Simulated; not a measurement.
# Si2Pt2Th, a composed functional: a self-consistent calculation at fixed positions

Program: an electronic-structure code (development build), plane waves with its own PAW datasets. The cell is a known structure type with other elements put in, then strained and with its atoms displaced. It was generated, and needn't be a real material.

## Input

Lengths are in Å, energies in eV and positions fractional. Keys for the starting density, mixing and convergence are left out.

```yaml
crystal:
  lattice:
    - [0.005528, 4.151825, 0.011311]
    - [4.204034, 0.005528, 0.054115]
    - [2.041379, 2.065424, -4.883837]
  atoms:
    - { symbol: Si, position: [0.359477, 0.366244, 0.262074] }
    - { symbol: Si, position: [0.655156, 0.623557, 0.727862] }
    - { symbol: Pt, position: [0.745088, 0.259244, 0.502956] }
    - { symbol: Pt, position: [0.242655, 0.751662, 0.490001] }
    - { symbol: Th, position: [0.997095, 0.005228, 0.991415] }
kpoints:
  mp_grid: { grid: [5, 5, 4], shift: [0.0, 0.5, 0.0] }
magnetization:
  spin_polarized: false
scf:
  occupations: { method: methfessel_paxton, width: 0.0939 }
  lower_state_search: "off"
hamiltonian:
  pseudopotentials: { kind: paw }
  xc: { exchange: { b88: 0.78, pbe: 0.22 }, correlation: lyp }
basis:
  ecutwfc: 420
```

## Result

- Free energy: -39615.4800 eV per cell, -7923.0960 eV per atom (its zero depends on the PAW datasets)
- Energy extrapolated to zero smearing: -39615.4801 eV per cell
- Valence electrons: 56
- k-points at the start of the run: 51
- Spin: not polarised

Electrons near each atom are the smooth valence density's integral over a sphere (radii in Å: Si 1.40, Pt 1.40, Th 1.40). The spheres may overlap, only waves up to 11 Å⁻¹ are summed, and the values aren't ionic charges.

| Atom | Electrons |
|---|---|
| Si 1 | 4.03 |
| Si 2 | 4.13 |
| Pt 3 | 17.49 |
| Pt 4 | 17.49 |
| Th 5 | 8.58 |

Long-wave Fourier components of the smooth valence density, as its integral over the cell times exp(-iG·r), in electrons:

| h k l | d, Å | Re | Im |
|---|---|---|---|
| 0 0 1 | 4.915 | -22.4 | -0.25 |
| 0 1 0 | 3.901 | 2.59 | -0.27 |
| 1 0 0 | 3.832 | 3.71 | 0.22 |
| 0 1 1 | 3.829 | 5.03 | -0.06 |
| 1 0 1 | 3.817 | 1.70 | 0.39 |
| 1 1 1 | 2.957 | -15.7 | -0.39 |
| 1 -1 0 | 2.950 | -15.7 | -1.58 |
| 0 1 -1 | 2.617 | 3.53 | -0.23 |
| 1 0 -1 | 2.579 | 4.38 | -0.17 |
| 1 0 2 | 2.566 | 5.18 | 0.48 |
| 1 1 0 | 2.559 | 20.8 | 0.04 |
| 0 1 2 | 2.553 | 1.64 | 0.28 |
| 1 -1 1 | 2.545 | 20.7 | 2.02 |
| 1 -1 -1 | 2.514 | 20.1 | 0.96 |

This state isn't known to be the ground state.
